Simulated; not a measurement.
# S2TlCo2, a composed functional: a self-consistent calculation at fixed positions

Program: an electronic-structure code (development build), plane waves with its own PAW datasets. The cell is strained, with displaced atoms. It was generated, and needn't be a real material.

## Input

Lengths are in Å, energies in eV and positions fractional. Keys for the starting density, mixing and convergence are left out.

```yaml
crystal:
  lattice:
    - [0.066184, 3.811625, 0.01558]
    - [3.498826, 0.066184, -0.007023]
    - [1.794666, 1.911926, -6.085281]
  atoms:
    - { symbol: S, position: [0.346794, 0.354808, 0.285559] }
    - { symbol: S, position: [0.685388, 0.695288, 0.684799] }
    - { symbol: Tl, position: [0.995581, 0.979188, 0.016829] }
    - { symbol: Co, position: [0.740895, 0.260424, 0.502596], spin: 3.0 }
    - { symbol: Co, position: [0.25013, 0.744839, 0.50809], spin: -3.0 }
kpoints:
  mp_grid: { grid: [5, 5, 3], shift: [0, 0, 0] }
magnetization:
  spin_polarized: true
scf:
  occupations: { method: fermi_dirac }
hamiltonian:
  pseudopotentials: { kind: paw }
  xc:
    exchange: pbe
    correlation: pbe
    exx: { coeff: 0.138, omega: 0.166 }
basis:
  ecutwfc: 420
```

## Result

- Free energy: -23501.3874 eV per cell, -4700.2775 eV per atom (its zero depends on the PAW datasets)
- Energy extrapolated to zero smearing: -23501.3618 eV per cell
- Valence electrons: 59
- k-points at the start of the run: 38
- Spin: collinear
- Total spin moment of the cell: about -3.0 μB

Electrons near each atom are the smooth valence density's integral over a sphere (radii in Å: S 1.32, Tl 1.40, Co 1.39). The spheres may overlap, only waves up to 11 Å⁻¹ are summed, and the values aren't ionic charges. The spin moments are the program's own, from other spheres that don't overlap.

| Atom | Electrons | Spin moment, μB |
|---|---|---|
| S 1 | 5.60 | -0.06 |
| S 2 | 5.95 | -0.05 |
| Tl 3 | 11.21 | -0.01 |
| Co 4 | 17.48 | -1.28 |
| Co 5 | 17.35 | -1.43 |

Long-wave Fourier components of the smooth valence density, as the integral over the cell of the density times exp(-iG·r), in electrons:

| h k l | d, Å | Re | Im |
|---|---|---|---|
| 0 0 1 | 6.089 | -23.5 | -0.38 |
| 1 0 0 | 3.645 | 4.13 | 0.54 |
| 1 0 1 | 3.627 | 4.82 | -0.61 |
| 0 1 1 | 3.365 | 4.34 | 0.42 |
| 0 1 0 | 3.357 | 3.42 | 1.47 |
| 0 0 2 | 3.045 | 28.0 | -3.98 |
| 1 0 -1 | 2.790 | 11.0 | -0.02 |
| 1 0 2 | 2.766 | 8.75 | -0.71 |
| 0 1 2 | 2.655 | 9.29 | -0.33 |
| 0 1 -1 | 2.644 | 11.1 | 0.42 |
| 1 1 1 | 2.624 | -13.6 | 0.14 |
| 1 -1 0 | 2.531 | -13.5 | -1.38 |
| 1 1 0 | 2.412 | 25.7 | 1.57 |
| 1 1 2 | 2.408 | 27.2 | -1.46 |

This state isn't known to be the ground state. A hybrid can settle in a wrong state on a partly filled d or f shell, so these values are doubtful.
